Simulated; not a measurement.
# Cl8Ni2, PBE: a self-consistent calculation at fixed positions

Program: an electronic-structure code (development build), plane waves with its own PAW datasets. The cell is disordered. It was generated, and needn't be a real material.

## Input

Lengths are in Å, energies in eV and positions fractional. Keys for the starting density, mixing and convergence are left out.

```yaml
crystal:
  lattice:
    - [6.176263, 1.05521, 1.691972]
    - [-1.700172, 5.348492, 0.073305]
    - [0.963052, -0.253936, 7.582057]
  atoms:
    - { symbol: Cl, position: [0.464627, 0.480122, 0.799027] }
    - { symbol: Cl, position: [0.659379, 0.05954, 0.78268] }
    - { symbol: Cl, position: [0.114455, 0.161732, 0.531489] }
    - { symbol: Cl, position: [0.318443, 0.209772, 0.133433] }
    - { symbol: Ni, position: [0.582669, 0.745581, 0.104748] }
    - { symbol: Ni, position: [0.956806, 0.656497, 0.7099] }
    - { symbol: Cl, position: [0.855811, 0.363216, 0.327212] }
    - { symbol: Cl, position: [0.119676, 0.74004, 0.060331] }
    - { symbol: Cl, position: [0.430175, 0.62047, 0.484275] }
    - { symbol: Cl, position: [0.015944, 0.228665, 0.930888] }
kpoints:
  mp_grid: { grid: [3, 3, 3], shift: [0.0, 0.5, 0.5] }
magnetization:
  spin_polarized: false
scf:
  occupations: { method: fermi_dirac }
  lower_state_search: "off"
hamiltonian:
  pseudopotentials: { kind: paw }
  xc: pbe
basis:
  ecutwfc: 420
```

## Result

- Free energy: -20307.3395 eV per cell, -2030.7340 eV per atom (its zero depends on the PAW datasets)
- Energy extrapolated to zero smearing: -20306.8925 eV per cell
- Valence electrons: 92
- k-points at the start of the run: 14
- Spin: not polarised

Electrons near each atom are the smooth valence density's integral over a sphere (radii in Å: Cl 1.28, Ni 1.38). The spheres may overlap, only waves up to 11 Å⁻¹ are summed, and the values aren't ionic charges.

| Atom | Electrons |
|---|---|
| Cl 1 | 5.96 |
| Cl 2 | 5.97 |
| Cl 3 | 5.93 |
| Cl 4 | 5.93 |
| Ni 5 | 16.63 |
| Ni 6 | 16.62 |
| Cl 7 | 5.94 |
| Cl 8 | 5.96 |
| Cl 9 | 5.99 |
| Cl 10 | 5.95 |

Long-wave Fourier components of the smooth valence density, as its integral over the cell times exp(-iG·r), in electrons:

| h k l | d, Å | Re | Im |
|---|---|---|---|
| 0 0 1 | 7.095 | 12.6 | 8.74 |
| 1 0 0 | 5.980 | 3.07 | 4.58 |
| 1 0 1 | 5.734 | -14.0 | 18.5 |
| 0 1 0 | 5.565 | -12.8 | 16.2 |
| 0 1 -1 | 4.398 | 7.43 | 12.7 |
| 0 1 1 | 4.359 | 2.43 | 3.03 |
| 1 -1 0 | 4.336 | 7.00 | 6.06 |
| 1 -1 1 | 4.256 | 17.4 | 3.27 |
| 1 0 -1 | 3.915 | -7.50 | -13.3 |
| 1 1 0 | 3.855 | -11.7 | -7.97 |
| 1 1 1 | 3.773 | -27.9 | -6.45 |
| 1 0 2 | 3.711 | -8.33 | -7.48 |
| 0 0 2 | 3.548 | -5.23 | -17.8 |
| 1 -1 -1 | 3.316 | -8.83 | 12.9 |

This state isn't known to be the ground state.
